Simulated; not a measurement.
# CuSb2S4, r2SCAN +U: a self-consistent calculation at fixed positions

Program: an electronic-structure code (development build), plane waves with its own PAW datasets. The cell is a known structure type with other elements put in, at an estimated volume. It was generated, and needn't be a real material.

## Input

Lengths are in Å, energies in eV and positions fractional. Keys for the starting density, mixing and convergence are left out.

```yaml
crystal:
  lattice:
    - [0.0, 5.657717, 0.0]
    - [5.657717, 0.0, 0.0]
    - [2.828858, 2.828858, -5.256278]
  atoms:
    - { symbol: Cu, position: [0.0, 0.0, 0.0] }
    - { symbol: Sb, position: [0.5, 0.5, 0.0] }
    - { symbol: Sb, position: [0.75, 0.25, 0.5] }
    - { symbol: S, position: [0.4049, 0.4092, 0.7252] }
    - { symbol: S, position: [0.5908, 0.1301, 0.2748] }
    - { symbol: S, position: [0.8699, 0.8656, 0.7252] }
    - { symbol: S, position: [0.1344, 0.5951, 0.2748] }
kpoints:
  mp_grid: { grid: [4, 4, 4], shift: [0.0, 0.0, 0.0] }
magnetization:
  spin_polarized: true
  magnetic_field: 4.41
scf:
  occupations: { method: fermi_dirac }
hamiltonian:
  pseudopotentials: { kind: paw }
  xc: r2scan
  hubbard: { projectors: atomic, sites: [{ species: Cu, l: d, u_eff: 6.98 }] }
basis:
  ecutwfc: 500
```

## Result

- Free energy: -23249.6053 eV per cell, -3321.3722 eV per atom (its zero depends on the PAW datasets)
- Energy extrapolated to zero smearing: -23249.5553 eV per cell
- Valence electrons: 73
- k-points at the start of the run: 14
- Spin: collinear, with every site's spin moment under 0.01 μB

Electrons near each atom are the smooth valence density's integral over a sphere (radii in Å: Cu 1.40, Sb 1.40, S 1.32). The spheres may overlap, only waves up to 11 Å⁻¹ are summed, and the values aren't ionic charges.

| Atom | Electrons |
|---|---|
| Cu 1 | 18.16 |
| Sb 2 | 13.40 |
| Sb 3 | 13.40 |
| S 4 | 5.49 |
| S 5 | 5.49 |
| S 6 | 5.49 |
| S 7 | 5.49 |

Eigenvalues of the Hubbard occupation matrices (spin up; spin down):

- Cu 1 3d: 0.99 0.99 0.99 1.00 1.00; 0.99 0.99 0.99 1.00 1.00

Long-wave Fourier components of the smooth valence density, as its integral over the cell times exp(-iG·r), in electrons:

| h k l | d, Å | Re | Im |
|---|---|---|---|
| 0 0 1 | 5.256 | 14.3 | 0.00 |
| 0 1 0 | 4.982 | 3.77 | -11.6 |
| 1 0 0 | 4.982 | 3.77 | 11.6 |
| 0 1 1 | 4.982 | 3.77 | 11.6 |
| 1 0 1 | 4.982 | 3.77 | -11.6 |
| 1 1 1 | 4.001 | 16.4 | 0.00 |
| 1 -1 0 | 4.001 | 16.4 | 0.00 |
| 1 1 0 | 3.183 | 33.4 | 11.4 |
| 1 1 2 | 3.183 | 33.4 | -11.4 |
| 1 -1 1 | 3.183 | 33.4 | 11.4 |
| 1 -1 -1 | 3.183 | 33.4 | -11.4 |
| 0 1 -1 | 2.979 | 6.97 | 8.73 |
| 1 0 -1 | 2.979 | 6.97 | -8.73 |
| 0 1 2 | 2.979 | 6.97 | -8.73 |

This state isn't known to be the ground state.
